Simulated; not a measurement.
# Ni4H5Y4C2, PBE: a self-consistent calculation at fixed positions

Program: an electronic-structure code (development build), plane waves with its own PAW datasets. The cell is a stack of two films. It was generated, and needn't be a real material.

## Input

Lengths are in Å, energies in eV and positions fractional. Keys for the starting density, mixing and convergence are left out.

```yaml
crystal:
  lattice:
    - [4.05139, 0.053089, -0.045562]
    - [1.600141, -3.171049, -0.07491]
    - [-0.188601, 0.293327, 16.698802]
  atoms:
    - { symbol: Ni, position: [0.527628, 0.389575, 0.172752] }
    - { symbol: Ni, position: [0.121546, 0.032732, 0.21617] }
    - { symbol: Ni, position: [0.004114, 0.595748, 0.125895] }
    - { symbol: Ni, position: [0.384519, 0.920798, 0.063273] }
    - { symbol: H, position: [0.702286, 0.173554, 0.017345] }
    - { symbol: H, position: [0.860813, 0.64248, 0.52216] }
    - { symbol: H, position: [0.908363, 0.682322, 0.872246] }
    - { symbol: H, position: [0.254135, 0.019925, 0.439052] }
    - { symbol: H, position: [0.20685, 0.014064, 0.806684] }
    - { symbol: "Y", position: [0.863259, 0.697914, 0.415677] }
    - { symbol: "Y", position: [0.937008, 0.601973, 0.745634] }
    - { symbol: "Y", position: [0.248795, 0.055927, 0.5849] }
    - { symbol: "Y", position: [0.237942, 0.973594, 0.930513] }
    - { symbol: C, position: [0.580533, 0.290711, 0.319131] }
    - { symbol: C, position: [0.559168, 0.347196, 0.651414] }
kpoints:
  mp_grid: { grid: [5, 6, 1], shift: [0.0, 0.0, 0.5] }
magnetization:
  spin_polarized: false
scf:
  occupations: { method: fermi_dirac }
  lower_state_search: "off"
hamiltonian:
  pseudopotentials: { kind: paw }
  xc: pbe
basis:
  ecutwfc: 420
```

## Result

- Free energy: -39330.9515 eV per cell, -2622.0634 eV per atom (its zero depends on the PAW datasets)
- Energy extrapolated to zero smearing: -39330.7494 eV per cell
- Valence electrons: 129
- k-points at the start of the run: 16
- Spin: not polarised

Electrons near each atom are the smooth valence density's integral over a sphere (radii in Å: Ni 1.38, H 0.66, Y 1.40, C 1.06). The spheres may overlap, only waves up to 11 Å⁻¹ are summed, and the values aren't ionic charges.

| Atom | Electrons |
|---|---|
| Ni 1 | 17.94 |
| Ni 2 | 17.52 |
| Ni 3 | 17.92 |
| Ni 4 | 17.71 |
| H 5 | 0.54 |
| H 6 | 0.74 |
| H 7 | 0.67 |
| H 8 | 0.67 |
| H 9 | 0.69 |
| Y 10 | 8.95 |
| Y 11 | 8.84 |
| Y 12 | 9.02 |
| Y 13 | 9.03 |
| C 14 | 3.21 |
| C 15 | 3.58 |

Long-wave Fourier components of the smooth valence density, as its integral over the cell times exp(-iG·r), in electrons:

| h k l | d, Å | Re | Im |
|---|---|---|---|
| 0 0 1 | 16.688 | 28.2 | -36.6 |
| 0 0 2 | 8.344 | -9.51 | -43.1 |
| 0 0 3 | 5.563 | -23.6 | -10.5 |
| 0 0 4 | 4.172 | -15.2 | 16.7 |
| 1 0 0 | 3.641 | 6.42 | -20.7 |
| 1 0 -1 | 3.560 | 0.23 | -15.9 |
| 1 0 1 | 3.554 | -10.5 | -14.0 |
| 1 0 -2 | 3.342 | 2.79 | -11.1 |
| 0 0 5 | 3.337 | 10.9 | 9.03 |
| 1 0 2 | 3.332 | -22.6 | -0.15 |
| 1 1 0 | 3.191 | -4.33 | -14.2 |
| 0 1 0 | 3.190 | 7.21 | 6.48 |
| 1 1 -1 | 3.158 | 0.58 | 3.75 |
| 0 1 -1 | 3.154 | 8.04 | 5.84 |

This state isn't known to be the ground state.
